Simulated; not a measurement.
# Li2YV, r2SCANh: a self-consistent calculation at fixed positions

Program: an electronic-structure code (development build), plane waves with its own PAW datasets. The cell is a known structure type with other elements put in, then strained and with its atoms displaced. It was generated, and needn't be a real material.

## Input

Lengths are in Å, energies in eV and positions fractional. Keys for the starting density, mixing and convergence are left out.

```yaml
crystal:
  lattice:
    - [-0.001327, 3.056631, 3.047916]
    - [3.075527, -0.007267, 3.053856]
    - [3.076426, 3.063471, -0.008167]
  atoms:
    - { symbol: Li, position: [0.230369, 0.24748, 0.261137], spin: 0.0 }
    - { symbol: Li, position: [0.790828, 0.708185, 0.769399], spin: 0.0 }
    - { symbol: "Y", position: [0.48765, 0.472745, 0.523568], spin: 0.0 }
    - { symbol: V, position: [0.968853, 0.040501, 0.972445], spin: 2.0 }
kpoints:
  mp_grid: { grid: [3, 3, 3], shift: [0, 0, 0] }
magnetization:
  spin_polarized: true
scf:
  occupations: { method: gaussian, width: 0.0284 }
hamiltonian:
  pseudopotentials: { kind: paw }
  xc: r2scanh
basis:
  ecutwfc: 500
```

## Result

The hybrid ran on the mesh above. Its free energy and density were then corrected to a 5×5×5 mesh, by adding the change that an r2SCAN run showed between the two meshes.

- Free energy: -7182.7326 eV per cell, -1795.6832 eV per atom (its zero depends on the PAW datasets)
- Valence electrons: 30
- k-points at the start of the run: 14
- Spin: collinear
- Total spin moment of the cell: about 3.3 μB

Electrons near each atom are the smooth valence density's integral over a sphere (radii in Å: Li 1.40, Y 1.40, V 1.40). The spheres may overlap, only waves up to 11 Å⁻¹ are summed, and the values aren't ionic charges. The spin moments are the program's own, from other spheres that don't overlap.

| Atom | Electrons | Spin moment, μB |
|---|---|---|
| Li 1 | 3.41 | 0.04 |
| Li 2 | 3.45 | 0.03 |
| Y 3 | 9.17 | 0.04 |
| V 4 | 12.17 | 2.38 |

Long-wave Fourier components of the smooth valence density, as its integral over the cell times exp(-iG·r), in electrons:

| h k l | d, Å | Re | Im |
|---|---|---|---|
| 0 0 1 | 3.545 | 3.11 | 2.54 |
| 0 1 0 | 3.544 | 2.34 | -3.52 |
| 1 0 0 | 3.535 | 3.72 | 1.30 |
| 1 1 1 | 3.533 | 2.65 | 0.46 |
| 0 1 1 | 3.077 | 10.0 | -0.74 |
| 1 0 1 | 3.064 | 9.53 | 3.32 |
| 1 1 0 | 3.055 | 9.79 | 0.49 |
| 1 -1 0 | 2.171 | 11.8 | 1.87 |
| 1 1 2 | 2.171 | 12.4 | 1.29 |
| 1 0 -1 | 2.169 | 12.5 | 0.97 |
| 0 1 -1 | 2.168 | 11.8 | -0.87 |
| 1 2 1 | 2.167 | 12.4 | 0.37 |
| 2 1 1 | 2.158 | 12.1 | 2.25 |
| 0 1 2 | 1.855 | 3.03 | 0.78 |

This state isn't known to be the ground state.
